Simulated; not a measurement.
# Ag2YIn, PBE: a self-consistent calculation at fixed positions

Program: an electronic-structure code (development build), plane waves with its own PAW datasets. The cell matches entry 1509655 of the Crystallography Open Database, at 0.988 times its volume per atom.

## Input

Lengths are in Å, energies in eV and positions fractional. Keys for the starting density, mixing and convergence are left out.

```yaml
crystal:
  lattice:
    - [0.0, 3.443162, 3.443162]
    - [3.443162, 0.0, 3.443162]
    - [3.443162, 3.443162, 0.0]
  atoms:
    - { symbol: Ag, position: [0.25, 0.25, 0.25] }
    - { symbol: Ag, position: [0.75, 0.75, 0.75] }
    - { symbol: "Y", position: [0.5, 0.5, 0.5] }
    - { symbol: In, position: [0.0, 0.0, 0.0] }
kpoints:
  mp_grid: { grid: [5, 5, 5], shift: [0.0, 0.0, 0.0] }
magnetization:
  spin_polarized: false
scf:
  occupations: { method: fermi_dirac }
  lower_state_search: "off"
hamiltonian:
  pseudopotentials: { kind: paw }
  xc: pbe
basis:
  ecutwfc: 420
```

## Result

- Free energy: -24629.1309 eV per cell, -6157.2827 eV per atom (its zero depends on the PAW datasets)
- Energy extrapolated to zero smearing: -24629.1071 eV per cell
- Valence electrons: 62
- k-points at the start of the run: 10
- Spin: not polarised

Electrons near each atom are the smooth valence density's integral over a sphere (radii in Å: Ag 1.40, Y 1.40, In 1.40). The spheres may overlap, only waves up to 11 Å⁻¹ are summed, and the values aren't ionic charges.

| Atom | Electrons |
|---|---|
| Ag 1 | 18.16 |
| Ag 2 | 18.16 |
| Y 3 | 8.93 |
| In 4 | 11.51 |

Long-wave Fourier components of the smooth valence density, as the integral over the cell of the density times exp(-iG·r), in electrons:

| h k l | d, Å | Re | Im |
|---|---|---|---|
| 0 1 0 | 3.976 | 2.43 | 0.00 |
| 1 0 0 | 3.976 | 2.43 | 0.00 |
| 1 1 1 | 3.976 | 2.43 | 0.00 |
| 0 0 1 | 3.976 | 2.43 | 0.00 |
| 0 1 1 | 3.443 | -13.1 | 0.00 |
| 1 0 1 | 3.443 | -13.1 | 0.00 |
| 1 1 0 | 3.443 | -13.1 | 0.00 |
| 0 1 -1 | 2.435 | 31.0 | 0.00 |
| 1 0 -1 | 2.435 | 31.0 | 0.00 |
| 1 1 2 | 2.435 | 31.0 | 0.00 |
| 1 2 1 | 2.435 | 31.0 | 0.00 |
| 1 -1 0 | 2.435 | 31.0 | 0.00 |
| 2 1 1 | 2.435 | 31.0 | 0.00 |
| 0 2 1 | 2.076 | 1.91 | 0.00 |

This state isn't known to be the ground state.
